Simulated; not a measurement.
# TaCuN2, a composed functional: a self-consistent calculation at fixed positions

Program: an electronic-structure code (development build), plane waves with its own PAW datasets. The cell is strained, with displaced atoms. It was generated, and needn't be a real material.

## Input

Lengths are in Å, energies in eV and positions fractional. Keys for the starting density, mixing and convergence are left out.

```yaml
crystal:
  lattice:
    - [3.197216, 0.012634, 0.027339]
    - [-1.587666, 2.722897, 0.014122]
    - [0.043379, -1.759992, 5.919703]
  atoms:
    - { symbol: Ta, position: [0.49814, 0.0069, 0.495274] }
    - { symbol: Cu, position: [0.99257, 0.992419, 0.999711] }
    - { symbol: "N", position: [0.11495, 0.242057, 0.358567] }
    - { symbol: "N", position: [0.880868, 0.771191, 0.648896] }
kpoints:
  mp_grid: { grid: [4, 5, 2], shift: [0, 0, 0] }
magnetization:
  spin_polarized: false
scf:
  occupations: { method: cold, width: 0.2907 }
hamiltonian:
  pseudopotentials: { kind: paw }
  xc:
    exchange: pbe
    correlation: pbe
    exx: { coeff: 0.172, omega: 0.281 }
basis:
  ecutwfc: 420
```

## Result

The hybrid ran on the mesh above. Its free energy and density were then corrected to a 7×7×3 mesh, by adding the change that a PBE run showed between the two meshes.

- Free energy: -17325.9956 eV per cell, -4331.4989 eV per atom (its zero depends on the PAW datasets)
- Valence electrons: 42
- k-points at the start of the run: 22
- Spin: not polarised

Electrons near each atom are the smooth valence density's integral over a sphere (radii in Å: Ta 1.40, Cu 1.40, N 1.02). The spheres may overlap, only waves up to 11 Å⁻¹ are summed, and the values aren't ionic charges.

| Atom | Electrons |
|---|---|
| Ta 1 | 11.92 |
| Cu 2 | 18.34 |
| N 3 | 5.20 |
| N 4 | 5.13 |

Long-wave Fourier components of the smooth valence density, as its integral over the cell times exp(-iG·r), in electrons:

| h k l | d, Å | Re | Im |
|---|---|---|---|
| 0 0 1 | 5.937 | 1.40 | -0.12 |
| 0 0 2 | 2.968 | 19.2 | 0.52 |
| 1 0 0 | 2.745 | 13.0 | 0.65 |
| 1 -1 0 | 2.715 | 13.0 | -0.06 |
| 0 1 -1 | 2.689 | 12.9 | 0.97 |
| 1 -1 1 | 2.630 | 19.6 | 0.48 |
| 1 0 -1 | 2.625 | 19.5 | 0.54 |
| 0 1 0 | 2.624 | 19.6 | 0.38 |
| 1 0 1 | 2.377 | 12.2 | 0.87 |
| 1 -1 -1 | 2.335 | 12.1 | -0.32 |
| 0 1 -2 | 2.306 | 11.9 | 0.07 |
| 0 1 1 | 2.188 | 3.97 | 0.93 |
| 1 -1 2 | 2.181 | 4.02 | -0.47 |
| 1 0 -2 | 2.160 | 4.07 | 0.47 |

This state isn't known to be the ground state.
